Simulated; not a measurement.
# O7Mn2Br2, r2SCAN: a self-consistent calculation at fixed positions

Program: an electronic-structure code (development build), plane waves with its own PAW datasets. The cell is a known structure type with other elements put in, then strained and with its atoms displaced. It was generated, and needn't be a real material.

## Input

Lengths are in Å, energies in eV and positions fractional. Keys for the starting density, mixing and convergence are left out.

```yaml
crystal:
  lattice:
    - [3.47211, 4.497698, -0.020298]
    - [3.644854, -4.631181, -0.186712]
    - [1.206399, -0.105948, -4.669586]
  atoms:
    - { symbol: O, position: [0.997937, 0.034045, 0.988196] }
    - { symbol: O, position: [0.377263, 0.090978, 0.318814] }
    - { symbol: O, position: [0.893547, 0.574036, 0.692997] }
    - { symbol: O, position: [0.615186, 0.934899, 0.700514] }
    - { symbol: O, position: [0.075899, 0.423041, 0.295325] }
    - { symbol: Mn, position: [0.279004, 0.719983, 0.46611] }
    - { symbol: Mn, position: [0.686226, 0.299198, 0.512407] }
    - { symbol: Br, position: [0.224952, 0.19283, 0.108345] }
    - { symbol: Br, position: [0.7905, 0.828264, 0.892503] }
    - { symbol: O, position: [0.357699, 0.383303, 0.738672] }
    - { symbol: O, position: [0.602179, 0.620855, 0.216105] }
kpoints:
  mp_grid: { grid: [4, 3, 4], shift: [0.5, 0.0, 0.0] }
magnetization:
  spin_polarized: false
scf:
  occupations: { method: gaussian, width: 0.0774 }
  lower_state_search: "off"
hamiltonian:
  pseudopotentials: { kind: paw }
  xc: r2scan
basis:
  ecutwfc: 500
```

## Result

- Free energy: -17345.2833 eV per cell, -1576.8439 eV per atom (its zero depends on the PAW datasets)
- Energy extrapolated to zero smearing: -17345.2641 eV per cell
- Valence electrons: 86
- k-points at the start of the run: 24
- Spin: not polarised

Electrons near each atom are the smooth valence density's integral over a sphere (radii in Å: O 0.95, Mn 1.40, Br 1.40). The spheres may overlap, only waves up to 11 Å⁻¹ are summed, and the values aren't ionic charges.

| Atom | Electrons |
|---|---|
| O 1 | 6.04 |
| O 2 | 5.94 |
| O 3 | 5.52 |
| O 4 | 5.84 |
| O 5 | 5.51 |
| Mn 6 | 14.01 |
| Mn 7 | 14.09 |
| Br 8 | 8.46 |
| Br 9 | 8.20 |
| O 10 | 5.60 |
| O 11 | 5.63 |

Long-wave Fourier components of the smooth valence density, as its integral over the cell times exp(-iG·r), in electrons:

| h k l | d, Å | Re | Im |
|---|---|---|---|
| 0 1 0 | 5.543 | -5.55 | -1.84 |
| 1 0 0 | 5.401 | -6.51 | -1.15 |
| 0 0 1 | 4.630 | -19.0 | -0.96 |
| 1 -1 0 | 4.560 | -5.65 | -1.63 |
| 0 1 1 | 4.082 | 9.41 | 1.28 |
| 1 0 1 | 3.920 | -0.33 | 1.98 |
| 1 1 0 | 3.418 | 3.52 | 0.30 |
| 1 -1 -1 | 3.308 | 30.3 | 3.68 |
| 1 0 -1 | 3.215 | 21.7 | 0.79 |
| 1 1 1 | 3.208 | -26.2 | -4.31 |
| 1 -1 1 | 3.193 | 29.4 | 7.00 |
| 0 1 -1 | 3.188 | 12.4 | -1.03 |
| 1 -2 0 | 2.806 | 15.6 | 4.50 |
| 0 2 0 | 2.771 | -6.04 | 0.01 |

This state isn't known to be the ground state.
